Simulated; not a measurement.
# Gd2Mn2Si2, r2SCAN: a self-consistent calculation at fixed positions

Program: an electronic-structure code (development build), plane waves with its own PAW datasets. The cell matches entry 1521339 of the Crystallography Open Database, at 0.982 times its volume per atom.

## Input

Lengths are in Å, energies in eV and positions fractional. Keys for the starting density, mixing and convergence are left out.

```yaml
crystal:
  lattice:
    - [3.99165612, 0.0, 0.0]
    - [0.0, 3.99165612, 0.0]
    - [0.0, 0.0, 7.11659806]
  atoms:
    - { symbol: Gd, position: [0.25, 0.25, 0.661] }
    - { symbol: Gd, position: [0.75, 0.75, 0.339] }
    - { symbol: Mn, position: [0.75, 0.25, 0.0] }
    - { symbol: Mn, position: [0.25, 0.75, 0.0] }
    - { symbol: Si, position: [0.25, 0.25, 0.22] }
    - { symbol: Si, position: [0.75, 0.75, 0.78] }
kpoints:
  mp_grid: { grid: [5, 5, 3], shift: [0.0, 0.0, 0.0] }
magnetization:
  spin_polarized: true
scf:
  occupations: { method: fermi_dirac }
hamiltonian:
  pseudopotentials: { kind: paw }
  xc: r2scan
basis:
  ecutwfc: 500
```

## Result

- Free energy: -27782.4928 eV per cell, -4630.4155 eV per atom (its zero depends on the PAW datasets)
- Energy extrapolated to zero smearing: -27782.4489 eV per cell
- Valence electrons: 74
- k-points at the start of the run: 38 (the crystal's symmetry wasn't imposed)
- Spin: collinear
- Total spin moment of the cell: about -15.6 μB

Electrons near each atom are the smooth valence density's integral over a sphere (radii in Å: Gd 1.40, Mn 1.40, Si 1.40). The spheres may overlap, only waves up to 11 Å⁻¹ are summed, and the values aren't ionic charges. The spin moments are the program's own, from other spheres that don't overlap.

| Atom | Electrons | Spin moment, μB |
|---|---|---|
| Gd 1 | 15.78 | -7.26 |
| Gd 2 | 15.78 | -7.26 |
| Mn 3 | 14.45 | -3.52 |
| Mn 4 | 14.47 | 3.45 |
| Si 5 | 3.60 | 0.06 |
| Si 6 | 3.60 | 0.06 |

Long-wave Fourier components of the smooth valence density, as its integral over the cell times exp(-iG·r), in electrons:

| h k l | d, Å | Re | Im |
|---|---|---|---|
| 0 0 1 | 7.117 | 12.1 | 0.00 |
| 0 0 2 | 3.558 | 9.14 | 0.00 |
| 0 1 1 | 3.481 | 16.6 | 0.04 |
| 0 1 -1 | 3.481 | -16.6 | 0.04 |
| 1 0 1 | 3.481 | 16.6 | -0.04 |
| 1 0 -1 | 3.481 | -16.6 | -0.04 |
| 1 1 0 | 2.822 | -1.49 | 0.00 |
| 1 -1 0 | 2.822 | 1.49 | 0.00 |
| 0 1 2 | 2.656 | -17.2 | -0.01 |
| 0 1 -2 | 2.656 | 17.2 | -0.01 |
| 1 0 2 | 2.656 | -17.2 | 0.01 |
| 1 0 -2 | 2.656 | 17.2 | 0.01 |
| 1 1 1 | 2.624 | 28.4 | 0.00 |
| 1 1 -1 | 2.624 | 28.4 | 0.00 |

This state isn't known to be the ground state.
